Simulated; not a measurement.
# In2Dy4Zn4, a composed functional: a self-consistent calculation at fixed positions

Program: an electronic-structure code (development build), plane waves with its own PAW datasets. The cell is disordered. It was generated, and needn't be a real material.

## Input

Lengths are in Å, energies in eV and positions fractional. Keys for the starting density, mixing and convergence are left out.

```yaml
crystal:
  lattice:
    - [6.072279, -0.379831, -0.221546]
    - [0.511041, 6.324307, 0.65083]
    - [-0.526746, -0.475137, 6.162419]
  atoms:
    - { symbol: In, position: [0.029292, 0.618338, 0.856533] }
    - { symbol: In, position: [0.471996, 0.675936, 0.924316] }
    - { symbol: Dy, position: [0.336566, 0.077689, 0.289527] }
    - { symbol: Dy, position: [0.824601, 0.915846, 0.19244] }
    - { symbol: Dy, position: [0.68213, 0.381559, 0.589629] }
    - { symbol: Dy, position: [0.224301, 0.575561, 0.323482] }
    - { symbol: Zn, position: [0.488642, 0.084716, 0.865859] }
    - { symbol: Zn, position: [0.019798, 0.216914, 0.921085] }
    - { symbol: Zn, position: [0.142059, 0.955187, 0.670823] }
    - { symbol: Zn, position: [0.65526, 0.845783, 0.606439] }
kpoints:
  mp_grid: { grid: [3, 3, 3], shift: [0.5, 0.5, 0.0] }
magnetization:
  spin_polarized: false
scf:
  occupations: { method: fermi_dirac }
  lower_state_search: "off"
hamiltonian:
  pseudopotentials: { kind: paw }
  xc:
    exchange: { pbe: { weight: 1.0, kappa: 0.466, mu: 0.1024 } }
    correlation: { pbe: { weight: 1.0, beta: 0.0827 } }
basis:
  ecutwfc: 420
```

## Result

- Free energy: -65780.9068 eV per cell, -6578.0907 eV per atom (its zero depends on the PAW datasets)
- Energy extrapolated to zero smearing: -65779.4071 eV per cell
- Valence electrons: 154
- k-points at the start of the run: 14
- Spin: not polarised

Electrons near each atom are the smooth valence density's integral over a sphere (radii in Å: In 1.40, Dy 1.40, Zn 1.40). The spheres may overlap, only waves up to 11 Å⁻¹ are summed, and the values aren't ionic charges.

| Atom | Electrons |
|---|---|
| In 1 | 11.69 |
| In 2 | 11.65 |
| Dy 3 | 17.98 |
| Dy 4 | 17.96 |
| Dy 5 | 17.92 |
| Dy 6 | 17.93 |
| Zn 7 | 11.39 |
| Zn 8 | 11.30 |
| Zn 9 | 11.35 |
| Zn 10 | 11.35 |

Long-wave Fourier components of the smooth valence density, as its integral over the cell times exp(-iG·r), in electrons:

| h k l | d, Å | Re | Im |
|---|---|---|---|
| 0 1 0 | 6.376 | 17.2 | 10.3 |
| 0 0 1 | 6.160 | -0.67 | 3.80 |
| 1 0 0 | 6.046 | -4.95 | -6.25 |
| 1 0 -1 | 4.590 | 26.6 | -1.95 |
| 0 1 1 | 4.476 | 11.5 | -5.68 |
| 1 1 0 | 4.424 | -5.06 | 5.18 |
| 0 1 -1 | 4.386 | 3.25 | 10.7 |
| 1 -1 0 | 4.351 | -4.85 | -1.34 |
| 1 0 1 | 4.084 | -6.35 | -5.65 |
| 1 -1 -1 | 3.730 | -10.0 | 28.0 |
| 1 1 -1 | 3.721 | -35.5 | -8.44 |
| 1 1 1 | 3.478 | 14.5 | 9.50 |
| 1 -1 1 | 3.401 | 14.8 | 9.37 |
| 0 2 0 | 3.188 | 19.0 | -9.60 |

This state isn't known to be the ground state.
